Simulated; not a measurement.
# V2O6Sr2, PBE +U: a self-consistent calculation at fixed positions

Program: an electronic-structure code (development build), plane waves with its own PAW datasets. The cell is a known structure type with other elements put in, at an estimated volume. It was generated, and needn't be a real material.

## Input

Lengths are in Å, energies in eV and positions fractional. Keys for the starting density, mixing and convergence are left out.

```yaml
crystal:
  lattice:
    - [0.0, 3.93667017, 3.93667017]
    - [3.93667017, 0.0, 3.93667017]
    - [3.93667017, 3.93667017, 0.0]
  symmetry: { detect: false, time_reversal: true }
  atoms:
    - { symbol: V, position: [0.0, 0.0, 0.0], spin: 1.0 }
    - { symbol: V, position: [0.5, 0.5, 0.5], spin: 1.0 }
    - { symbol: O, position: [0.75, 0.25, 0.25] }
    - { symbol: O, position: [0.25, 0.75, 0.75] }
    - { symbol: O, position: [0.25, 0.75, 0.25] }
    - { symbol: O, position: [0.75, 0.25, 0.75] }
    - { symbol: O, position: [0.25, 0.25, 0.75] }
    - { symbol: O, position: [0.75, 0.75, 0.25] }
    - { symbol: Sr, position: [0.25, 0.25, 0.25] }
    - { symbol: Sr, position: [0.75, 0.75, 0.75] }
kpoints:
  mp_grid: { grid: [4, 4, 4], shift: [0.0, 0.0, 0.0] }
magnetization:
  spin_polarized: true
scf:
  occupations: { method: fermi_dirac, width: 0.0953 }
hamiltonian:
  pseudopotentials: { kind: paw }
  xc: pbe
  hubbard:
    projectors: all-electron-ortho-atomic
    sites: [{ species: V, l: d, u_eff: 5.41 }]
basis:
  ecutwfc: 420
```

## Result

- Free energy: -16320.4982 eV per cell, -1632.0498 eV per atom (its zero depends on the PAW datasets)
- Energy extrapolated to zero smearing: -16320.4976 eV per cell
- Valence electrons: 82
- k-points at the start of the run: 36
- Spin: collinear
- Total spin moment of the cell: about 2.0 μB

Electrons near each atom are the smooth valence density's integral over a sphere (radii in Å: V 1.40, O 0.95, Sr 1.40). The spheres may overlap, only waves up to 11 Å⁻¹ are summed, and the values aren't ionic charges. The spin moments are the program's own, from other spheres that don't overlap.

| Atom | Electrons | Spin moment, μB |
|---|---|---|
| V 1 | 12.92 | 0.89 |
| V 2 | 12.92 | 0.89 |
| O 3 | 5.72 | -0.04 |
| O 4 | 5.72 | -0.04 |
| O 5 | 5.72 | -0.04 |
| O 6 | 5.72 | -0.04 |
| O 7 | 5.72 | -0.03 |
| O 8 | 5.72 | -0.03 |
| Sr 9 | 8.04 | 0.00 |
| Sr 10 | 8.04 | 0.00 |

Long-wave Fourier components of the smooth valence density, as its integral over the cell times exp(-iG·r), in electrons:

| h k l | d, Å | Re | Im |
|---|---|---|---|
| 1 1 0 | 3.937 | 17.2 | 0.00 |
| 0 1 1 | 3.937 | 17.2 | 0.00 |
| 1 0 1 | 3.937 | 17.2 | 0.00 |
| 0 1 -1 | 2.784 | 15.2 | 0.00 |
| 1 0 -1 | 2.784 | 15.1 | 0.00 |
| 1 2 1 | 2.784 | 15.2 | 0.00 |
| 1 -1 0 | 2.784 | 15.2 | 0.00 |
| 2 1 1 | 2.784 | 15.1 | 0.00 |
| 1 1 2 | 2.784 | 15.1 | 0.00 |
| 0 2 1 | 2.374 | 0.09 | 0.00 |
| 1 1 -1 | 2.374 | -0.08 | 0.00 |
| 1 -1 1 | 2.374 | -0.09 | 0.00 |
| 1 -1 -1 | 2.374 | 0.02 | 0.00 |
| 2 0 1 | 2.374 | -0.02 | 0.00 |

This state isn't known to be the ground state.
